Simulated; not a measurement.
# Pd2Ta2H2, r2SCANh: a self-consistent calculation at fixed positions

Program: an electronic-structure code (development build), plane waves with its own PAW datasets. The cell is a known structure type with other elements put in, at an estimated volume. It was generated, and needn't be a real material.

## Input

Lengths are in Å, energies in eV and positions fractional. Keys for the starting density, mixing and convergence are left out.

```yaml
crystal:
  lattice:
    - [3.063053, 0.0, 0.0]
    - [0.0, 3.063053, 0.0]
    - [0.0, 0.0, 7.754565]
  atoms:
    - { symbol: Pd, position: [0.0, 0.5, 0.9] }
    - { symbol: Pd, position: [0.5, 0.0, 0.1] }
    - { symbol: Ta, position: [0.0, 0.5, 0.335] }
    - { symbol: Ta, position: [0.5, 0.0, 0.665] }
    - { symbol: H, position: [0.0, 0.5, 0.617] }
    - { symbol: H, position: [0.5, 0.0, 0.383] }
kpoints:
  mp_grid: { grid: [4, 4, 2], shift: [0, 0, 0] }
magnetization:
  spin_polarized: false
scf:
  occupations: { method: fermi_dirac }
hamiltonian:
  pseudopotentials: { kind: paw }
  xc: r2scanh
basis:
  ecutwfc: 500
```

## Result

The hybrid ran on the mesh above. Its free energy and density were then corrected to a 6×6×3 mesh, by adding the change that an r2SCAN run showed between the two meshes.

- Free energy: -33888.4053 eV per cell, -5648.0675 eV per atom (its zero depends on the PAW datasets)
- Valence electrons: 64
- k-points at the start of the run: 12
- Spin: not polarised

Electrons near each atom are the smooth valence density's integral over a sphere (radii in Å: Pd 1.40, Ta 1.40, H 0.66). The spheres may overlap, only waves up to 11 Å⁻¹ are summed, and the values aren't ionic charges.

| Atom | Electrons |
|---|---|
| Pd 1 | 17.52 |
| Pd 2 | 17.52 |
| Ta 3 | 11.06 |
| Ta 4 | 11.06 |
| H 5 | 0.66 |
| H 6 | 0.66 |

Long-wave Fourier components of the smooth valence density, as its integral over the cell times exp(-iG·r), in electrons:

| h k l | d, Å | Re | Im |
|---|---|---|---|
| 0 0 1 | 7.755 | 14.0 | 0.00 |
| 0 0 2 | 3.877 | 0.54 | 0.00 |
| 0 1 1 | 2.849 | 0.00 | -3.53 |
| 0 1 -1 | 2.849 | 0.00 | 3.53 |
| 1 0 1 | 2.849 | 0.00 | 3.53 |
| 1 0 -1 | 2.849 | 0.00 | -3.53 |
| 0 0 3 | 2.585 | 4.90 | 0.00 |
| 0 1 2 | 2.404 | 0.00 | -25.3 |
| 0 1 -2 | 2.404 | 0.00 | 25.3 |
| 1 0 2 | 2.404 | 0.00 | 25.3 |
| 1 0 -2 | 2.404 | 0.00 | -25.3 |
| 1 1 0 | 2.166 | -25.2 | 0.00 |
| 1 -1 0 | 2.166 | -25.2 | 0.00 |
| 1 1 1 | 2.086 | -8.37 | 0.00 |

This state isn't known to be the ground state.
